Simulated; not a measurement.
# InSiTe3, HSE06 with spin-orbit coupling: a self-consistent calculation at fixed positions

Program: an electronic-structure code (development build), plane waves with its own PAW datasets. The cell matches entry 1540884 of the Crystallography Open Database, at 1.039 times its volume per atom.

## Input

Lengths are in Å, energies in eV and positions fractional. Keys for the starting density, mixing and convergence are left out.

```yaml
crystal:
  lattice:
    - [3.565348, 6.175363, 0.0]
    - [-3.565348, 6.175363, 0.0]
    - [0.0, 0.0, 7.190447]
  atoms:
    - { symbol: In, position: [0.3333, 0.3334, 0.4999] }
    - { symbol: Si, position: [0.0, 0.0, 0.3382] }
    - { symbol: Te, position: [0.0, 0.6601, 0.23403] }
    - { symbol: Te, position: [0.3399, 0.0, 0.23403] }
    - { symbol: Te, position: [0.6601, 0.3399, 0.23403] }
kpoints:
  mp_grid: { grid: [2, 2, 2], shift: [0, 0, 0] }
magnetization:
  noncollinear: true
  spin_orbit: true
scf:
  occupations: { method: fermi_dirac, width: 0.0153 }
hamiltonian:
  pseudopotentials: { kind: paw_fr }
  xc: hse06
basis:
  ecutwfc: 420
```

## Result

The hybrid ran on the mesh above. Its free energy and density were then corrected to a 3×3×3 mesh, by adding the change that a PBE run showed between the two meshes.

- Free energy: -27181.2019 eV per cell, -5436.2404 eV per atom (its zero depends on the PAW datasets)
- Valence electrons: 65
- k-points at the start of the run: 8
- Spin: spinor wavefunctions, with every site's spin moment under 0.01 μB

Electrons near each atom are the smooth valence density's integral over a sphere (radii in Å: In 1.40, Si 1.40, Te 1.40). The spheres may overlap, only waves up to 11 Å⁻¹ are summed, and the values aren't ionic charges.

| Atom | Electrons |
|---|---|
| In 1 | 11.29 |
| Si 2 | 3.12 |
| Te 3 | 14.04 |
| Te 4 | 14.04 |
| Te 5 | 14.04 |

Long-wave Fourier components of the smooth valence density, as the integral over the cell of the density times exp(-iG·r), in electrons:

| h k l | d, Å | Re | Im |
|---|---|---|---|
| 0 0 1 | 7.190 | -8.82 | -45.6 |
| 0 1 0 | 6.175 | -3.70 | -9.57 |
| 1 0 0 | 6.175 | -3.70 | -9.57 |
| 1 1 0 | 6.175 | -3.70 | 9.58 |
| 0 1 1 | 4.685 | 3.85 | 7.58 |
| 0 1 -1 | 4.685 | 3.84 | 9.68 |
| 1 0 1 | 4.685 | 3.84 | 7.58 |
| 1 0 -1 | 4.685 | 3.83 | 9.69 |
| 1 1 1 | 4.685 | 3.83 | -9.69 |
| 1 1 -1 | 4.685 | 3.84 | -7.58 |
| 0 0 2 | 3.595 | -23.8 | -4.89 |
| 1 -1 0 | 3.565 | -5.94 | -27.8 |
| 2 1 0 | 3.565 | -5.94 | 27.8 |
| 1 2 0 | 3.565 | -5.94 | -27.9 |

This state isn't known to be the ground state.
